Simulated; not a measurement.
# Cu4S7Yb4, PBE: a self-consistent calculation at fixed positions

Program: an electronic-structure code (development build), plane waves with its own PAW datasets. The cell is a crystal's, with a point defect. It was generated, and needn't be a real material.

## Input

Lengths are in Å, energies in eV and positions fractional. Keys for the starting density, mixing and convergence are left out.

```yaml
crystal:
  lattice:
    - [13.087201, -0.166619, 0.050226]
    - [-0.049519, 3.917698, 0.001708]
    - [0.023764, 0.00272, 6.194736]
  atoms:
    - { symbol: Cu, position: [0.455274, 0.292772, 0.40657] }
    - { symbol: Cu, position: [0.048416, 0.731458, 0.915535] }
    - { symbol: Cu, position: [0.957635, 0.243066, 0.094438] }
    - { symbol: Cu, position: [0.536064, 0.746743, 0.562866] }
    - { symbol: S, position: [0.313389, 0.27106, 0.224298] }
    - { symbol: S, position: [0.2047, 0.766585, 0.740157] }
    - { symbol: S, position: [0.793258, 0.244769, 0.26449] }
    - { symbol: S, position: [0.714754, 0.743362, 0.792315] }
    - { symbol: Yb, position: [0.148455, 0.277185, 0.495705] }
    - { symbol: Yb, position: [0.369475, 0.728829, 0.999274] }
    - { symbol: Yb, position: [0.636203, 0.235927, 0.025226] }
    - { symbol: Yb, position: [0.866222, 0.749116, 0.520518] }
    - { symbol: S, position: [0.468546, 0.20281, 0.750593] }
    - { symbol: S, position: [0.037998, 0.768349, 0.283843] }
    - { symbol: S, position: [0.54728, 0.78525, 0.22909] }
kpoints:
  mp_grid: { grid: [2, 5, 3], shift: [0.5, 0.0, 0.0] }
magnetization:
  spin_polarized: false
scf:
  occupations: { method: fermi_dirac }
  lower_state_search: "off"
hamiltonian:
  pseudopotentials: { kind: paw }
  xc: pbe
total_charge: -2
basis:
  ecutwfc: 420
```

## Result

- Free energy: -87990.6669 eV per cell, -5866.0445 eV per atom (its zero depends on the PAW datasets)
- Energy extrapolated to zero smearing: -87990.3642 eV per cell
- Valence electrons: 216
- k-points at the start of the run: 15
- Spin: not polarised

Electrons near each atom are the smooth valence density's integral over a sphere (radii in Å: Cu 1.40, S 1.32, Yb 1.40). The spheres may overlap, only waves up to 11 Å⁻¹ are summed, and the values aren't ionic charges.

| Atom | Electrons |
|---|---|
| Cu 1 | 19.04 |
| Cu 2 | 18.59 |
| Cu 3 | 18.48 |
| Cu 4 | 18.93 |
| S 5 | 5.69 |
| S 6 | 5.55 |
| S 7 | 5.51 |
| S 8 | 5.48 |
| Yb 9 | 22.17 |
| Yb 10 | 22.29 |
| Yb 11 | 22.31 |
| Yb 12 | 22.13 |
| S 13 | 5.62 |
| S 14 | 5.54 |
| S 15 | 5.77 |

Long-wave Fourier components of the smooth valence density, as its integral over the cell times exp(-iG·r), in electrons:

| h k l | d, Å | Re | Im |
|---|---|---|---|
| 1 0 0 | 13.084 | -7.95 | -2.91 |
| 2 0 0 | 6.542 | 44.2 | -0.38 |
| 0 0 1 | 6.195 | -0.09 | -9.92 |
| 1 0 1 | 5.615 | 3.90 | 3.76 |
| 1 0 -1 | 5.582 | -1.43 | 0.66 |
| 2 0 1 | 4.515 | 15.3 | -8.73 |
| 2 0 -1 | 4.481 | -13.8 | 4.87 |
| 3 0 0 | 4.361 | -7.41 | -3.88 |
| 0 1 0 | 3.917 | -7.66 | 4.53 |
| 1 -1 0 | 3.779 | 1.70 | 3.08 |
| 1 1 0 | 3.726 | 0.05 | 11.4 |
| 3 0 1 | 3.579 | 102 | -14.6 |
| 3 0 -1 | 3.553 | 93.9 | 2.00 |
| 2 -1 0 | 3.399 | 24.3 | -9.24 |

This state isn't known to be the ground state.
